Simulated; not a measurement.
# Fe2I2O6N6, r2SCAN: a self-consistent calculation at fixed positions

Program: an electronic-structure code (development build), plane waves with its own PAW datasets. The cell is a known structure type with other elements put in, then strained and with its atoms displaced. It was generated, and needn't be a real material.

## Input

Lengths are in Å, energies in eV and positions fractional. Keys for the starting density, mixing and convergence are left out.

```yaml
crystal:
  lattice:
    - [7.646834, 0.051431, -0.022939]
    - [-3.778876, 6.592228, 0.040528]
    - [-0.019325, 0.028267, 6.436586]
  atoms:
    - { symbol: Fe, position: [0.666886, 0.338636, 0.292337] }
    - { symbol: Fe, position: [0.331048, 0.663816, 0.797012] }
    - { symbol: I, position: [0.664657, 0.324868, 0.658915] }
    - { symbol: I, position: [0.328432, 0.671134, 0.162206] }
    - { symbol: O, position: [0.869066, 0.732191, 0.060078] }
    - { symbol: O, position: [0.1377, 0.858274, 0.558511] }
    - { symbol: O, position: [0.275899, 0.131884, 0.050369] }
    - { symbol: O, position: [0.13631, 0.266459, 0.552312] }
    - { symbol: O, position: [0.872531, 0.138233, 0.048628] }
    - { symbol: O, position: [0.728342, 0.875996, 0.550642] }
    - { symbol: "N", position: [0.795806, 0.584667, 0.196467] }
    - { symbol: "N", position: [0.206758, 0.788729, 0.679832] }
    - { symbol: "N", position: [0.397203, 0.199888, 0.191324] }
    - { symbol: "N", position: [0.207135, 0.411055, 0.679134] }
    - { symbol: "N", position: [0.797191, 0.211421, 0.19127] }
    - { symbol: "N", position: [0.60156, 0.805252, 0.677244] }
kpoints:
  mp_grid: { grid: [3, 3, 3], shift: [0.5, 0.5, 0.5] }
magnetization:
  spin_polarized: false
scf:
  occupations: { method: methfessel_paxton, width: 0.2987 }
  lower_state_search: "off"
hamiltonian:
  pseudopotentials: { kind: paw }
  xc: r2scan
basis:
  ecutwfc: 500
```

## Result

- Free energy: -29729.2055 eV per cell, -1858.0753 eV per atom (its zero depends on the PAW datasets)
- Energy extrapolated to zero smearing: -29729.2340 eV per cell
- Valence electrons: 132
- k-points at the start of the run: 14
- Spin: not polarised

Electrons near each atom are the smooth valence density's integral over a sphere (radii in Å: Fe 1.40, I 1.40, O 0.95, N 1.02). The spheres may overlap, only waves up to 11 Å⁻¹ are summed, and the values aren't ionic charges.

| Atom | Electrons |
|---|---|
| Fe 1 | 16.76 |
| Fe 2 | 16.52 |
| I 3 | 15.17 |
| I 4 | 15.19 |
| O 5 | 5.68 |
| O 6 | 5.93 |
| O 7 | 5.85 |
| O 8 | 5.77 |
| O 9 | 5.60 |
| O 10 | 5.96 |
| N 11 | 5.12 |
| N 12 | 5.48 |
| N 13 | 5.31 |
| N 14 | 5.18 |
| N 15 | 4.92 |
| N 16 | 5.46 |

Long-wave Fourier components of the smooth valence density, as its integral over the cell times exp(-iG·r), in electrons:

| h k l | d, Å | Re | Im |
|---|---|---|---|
| 1 0 0 | 6.660 | -18.2 | -0.86 |
| 0 1 0 | 6.617 | -18.3 | -0.31 |
| 1 -1 0 | 6.582 | -20.5 | -0.17 |
| 0 0 1 | 6.436 | -0.83 | -0.72 |
| 0 1 1 | 4.634 | -14.1 | 10.7 |
| 1 0 -1 | 4.630 | -14.3 | -9.74 |
| 1 0 1 | 4.626 | 15.6 | -10.4 |
| 1 -1 -1 | 4.624 | 16.2 | 9.19 |
| 0 1 -1 | 4.594 | 13.8 | 8.64 |
| 1 -1 1 | 4.580 | -16.1 | 8.44 |
| 1 1 0 | 3.844 | 39.6 | 0.93 |
| 2 -1 0 | 3.823 | 39.0 | 1.29 |
| 1 -2 0 | 3.799 | 39.8 | 2.02 |
| 2 0 0 | 3.330 | -43.7 | -0.04 |

This state isn't known to be the ground state.
